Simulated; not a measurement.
# EuOs, PBE: a self-consistent calculation at fixed positions

Program: an electronic-structure code (development build), plane waves with its own PAW datasets. The cell is a known structure type with other elements put in, then strained and with its atoms displaced. It was generated, and needn't be a real material.

## Input

Lengths are in Å, energies in eV and positions fractional. Keys for the starting density, mixing and convergence are left out.

```yaml
crystal:
  lattice:
    - [3.642758, 0.029515, -0.037504]
    - [0.029515, 3.58978, -0.048437]
    - [-0.037504, -0.048437, 3.580549]
  atoms:
    - { symbol: Eu, position: [0.504595, 0.494135, 0.502623] }
    - { symbol: Os, position: [0.970043, 0.001347, 0.054846] }
kpoints:
  mp_grid: { grid: [5, 5, 5], shift: [0.5, 0.5, 0.0] }
magnetization:
  spin_polarized: false
scf:
  occupations: { method: fermi_dirac }
  lower_state_search: "off"
hamiltonian:
  pseudopotentials: { kind: paw }
  xc: pbe
basis:
  ecutwfc: 420
```

## Result

- Free energy: -20143.8798 eV per cell, -10071.9399 eV per atom (its zero depends on the PAW datasets)
- Energy extrapolated to zero smearing: -20143.5234 eV per cell
- Valence electrons: 33
- k-points at the start of the run: 63
- Spin: not polarised

Electrons near each atom are the smooth valence density's integral over a sphere (radii in Å: Eu 1.40, Os 1.40). The spheres may overlap, only waves up to 11 Å⁻¹ are summed, and the values aren't ionic charges.

| Atom | Electrons |
|---|---|
| Eu 1 | 14.82 |
| Os 2 | 14.54 |

Long-wave Fourier components of the smooth valence density, as its integral over the cell times exp(-iG·r), in electrons:

| h k l | d, Å | Re | Im |
|---|---|---|---|
| 1 0 0 | 3.642 | -0.59 | 2.38 |
| 0 1 0 | 3.588 | -0.40 | -0.51 |
| 0 0 1 | 3.579 | -1.08 | -3.46 |
| 1 0 -1 | 2.579 | 14.7 | 3.76 |
| 1 1 0 | 2.577 | 15.7 | 1.43 |
| 0 1 -1 | 2.569 | 15.3 | 2.93 |
| 1 -1 0 | 2.536 | 15.3 | 0.93 |
| 1 0 1 | 2.527 | 15.3 | -1.51 |
| 0 1 1 | 2.501 | 14.7 | -2.36 |
| 1 1 -1 | 2.125 | -1.55 | 2.67 |
| 1 -1 1 | 2.074 | -0.84 | -0.29 |
| 1 -1 -1 | 2.065 | -1.57 | 3.06 |
| 1 1 1 | 2.058 | -0.87 | -0.83 |
| 2 0 0 | 1.821 | 8.80 | 1.25 |

This state isn't known to be the ground state.
